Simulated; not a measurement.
# Sb2HgNa6, r2SCAN: a self-consistent calculation at fixed positions

Program: an electronic-structure code (development build), plane waves with its own PAW datasets. The cell is a known structure type with other elements put in, then strained and with its atoms displaced. It was generated, and needn't be a real material.

## Input

Lengths are in Å, energies in eV and positions fractional. Keys for the starting density, mixing and convergence are left out.

```yaml
crystal:
  lattice:
    - [-0.010547, 5.856317, -0.071761]
    - [5.262945, -2.937868, 0.074821]
    - [1.293413, 0.118413, -9.748806]
  atoms:
    - { symbol: Sb, position: [0.127534, 0.274131, 0.760481] }
    - { symbol: Sb, position: [0.847259, 0.714351, 0.250891] }
    - { symbol: Hg, position: [0.976828, 0.984131, 0.003334] }
    - { symbol: Na, position: [0.468288, 0.935837, 0.728177] }
    - { symbol: Na, position: [0.547119, 0.073046, 0.260546] }
    - { symbol: Na, position: [0.27349, 0.581269, 0.071741] }
    - { symbol: Na, position: [0.70056, 0.406091, 0.929113] }
    - { symbol: Na, position: [0.185069, 0.359681, 0.404943] }
    - { symbol: Na, position: [0.817873, 0.644663, 0.587541] }
kpoints:
  mp_grid: { grid: [4, 4, 2], shift: [0.5, 0.0, 0.0] }
magnetization:
  spin_polarized: false
scf:
  occupations: { method: fermi_dirac }
  lower_state_search: "off"
hamiltonian:
  pseudopotentials: { kind: paw }
  xc: r2scan
basis:
  ecutwfc: 500
```

## Result

- Free energy: -35760.3050 eV per cell, -3973.3672 eV per atom (its zero depends on the PAW datasets)
- Energy extrapolated to zero smearing: -35760.2517 eV per cell
- Valence electrons: 104
- k-points at the start of the run: 16
- Spin: not polarised

Electrons near each atom are the smooth valence density's integral over a sphere (radii in Å: Sb 1.40, Hg 1.40, Na 1.40). The spheres may overlap, only waves up to 11 Å⁻¹ are summed, and the values aren't ionic charges.

| Atom | Electrons |
|---|---|
| Sb 1 | 13.08 |
| Sb 2 | 13.09 |
| Hg 3 | 18.67 |
| Na 4 | 8.17 |
| Na 5 | 8.18 |
| Na 6 | 8.19 |
| Na 7 | 8.20 |
| Na 8 | 8.16 |
| Na 9 | 8.16 |

Long-wave Fourier components of the smooth valence density, as its integral over the cell times exp(-iG·r), in electrons:

| h k l | d, Å | Re | Im |
|---|---|---|---|
| 0 0 1 | 9.756 | 19.2 | -0.87 |
| 0 1 0 | 5.217 | 3.29 | 0.73 |
| 1 -1 0 | 5.121 | 19.4 | 1.59 |
| 1 0 0 | 5.091 | 19.9 | 4.07 |
| 0 0 2 | 4.878 | -6.64 | 0.22 |
| 0 1 1 | 4.859 | 25.5 | 0.96 |
| 1 0 1 | 4.674 | 17.8 | 1.84 |
| 1 -1 -1 | 4.610 | 15.2 | 2.08 |
| 1 -1 1 | 4.462 | 0.59 | 0.37 |
| 0 1 -1 | 4.380 | -2.81 | -1.19 |
| 1 0 -1 | 4.369 | 1.77 | 1.01 |
| 0 1 2 | 3.807 | 13.1 | 0.33 |
| 1 0 2 | 3.676 | 16.4 | 1.25 |
| 1 -1 -2 | 3.604 | 16.1 | -2.55 |

This state isn't known to be the ground state.
